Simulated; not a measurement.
# NaCrS2, r2SCANh: a self-consistent calculation at fixed positions

Program: an electronic-structure code (development build), plane waves with its own PAW datasets. The cell matches entry 9012108 of the Crystallography Open Database, at 1.026 times its volume per atom.

## Input

Lengths are in Å, energies in eV and positions fractional. Keys for the starting density, mixing and convergence are left out.

```yaml
crystal:
  lattice:
    - [1.79338512, 1.03541376, 6.51067233]
    - [-1.79338512, 1.03541376, 6.51067233]
    - [0.0, -2.07082751, 6.51067233]
  atoms:
    - { symbol: Na, position: [0.5, 0.5, 0.5] }
    - { symbol: Cr, position: [0.0, 0.0, 0.0], spin: 3.0 }
    - { symbol: S, position: [0.2667, 0.2667, 0.2667] }
    - { symbol: S, position: [0.7333, 0.7333, 0.7333] }
kpoints:
  mp_grid: { grid: [4, 4, 4], shift: [0, 0, 0] }
magnetization:
  spin_polarized: true
scf:
  occupations: { method: fermi_dirac }
hamiltonian:
  pseudopotentials: { kind: paw }
  xc: r2scanh
basis:
  ecutwfc: 500
```

## Result

The hybrid ran on the mesh above. Its free energy and density were then corrected to a 6×6×6 mesh, by adding the change that an r2SCAN run showed between the two meshes.

- Free energy: -6687.1916 eV per cell, -1671.7979 eV per atom (its zero depends on the PAW datasets)
- Valence electrons: 35
- k-points at the start of the run: 13
- Spin: collinear
- Total spin moment of the cell: about 3.0 μB

Electrons near each atom are the smooth valence density's integral over a sphere (radii in Å: Na 1.40, Cr 1.40, S 1.32). The spheres may overlap, only waves up to 11 Å⁻¹ are summed, and the values aren't ionic charges. The spin moments are the program's own, from other spheres that don't overlap.

| Atom | Electrons | Spin moment, μB |
|---|---|---|
| Na 1 | 8.29 | 0.00 |
| Cr 2 | 13.23 | 2.87 |
| S 3 | 5.46 | -0.08 |
| S 4 | 5.46 | -0.08 |

Long-wave Fourier components of the smooth valence density, as its integral over the cell times exp(-iG·r), in electrons:

| h k l | d, Å | Re | Im |
|---|---|---|---|
| 1 1 1 | 6.511 | 7.54 | 0.00 |
| 2 2 2 | 3.255 | 11.7 | 0.00 |
| 0 1 0 | 3.068 | 2.15 | 0.00 |
| 1 0 0 | 3.068 | 2.15 | 0.00 |
| 0 0 1 | 3.068 | 2.15 | 0.00 |
| 0 1 1 | 2.960 | 10.7 | 0.00 |
| 1 0 1 | 2.960 | 10.7 | 0.00 |
| 1 1 0 | 2.960 | 10.7 | 0.00 |
| 2 1 1 | 2.621 | 18.4 | 0.00 |
| 1 1 2 | 2.621 | 18.4 | 0.00 |
| 1 2 1 | 2.621 | 18.4 | 0.00 |
| 2 1 2 | 2.431 | 0.26 | 0.00 |
| 1 2 2 | 2.431 | 0.26 | 0.00 |
| 2 2 1 | 2.431 | 0.26 | 0.00 |

This state isn't known to be the ground state. A hybrid can settle in a wrong state on a partly filled d or f shell, so these values are doubtful.
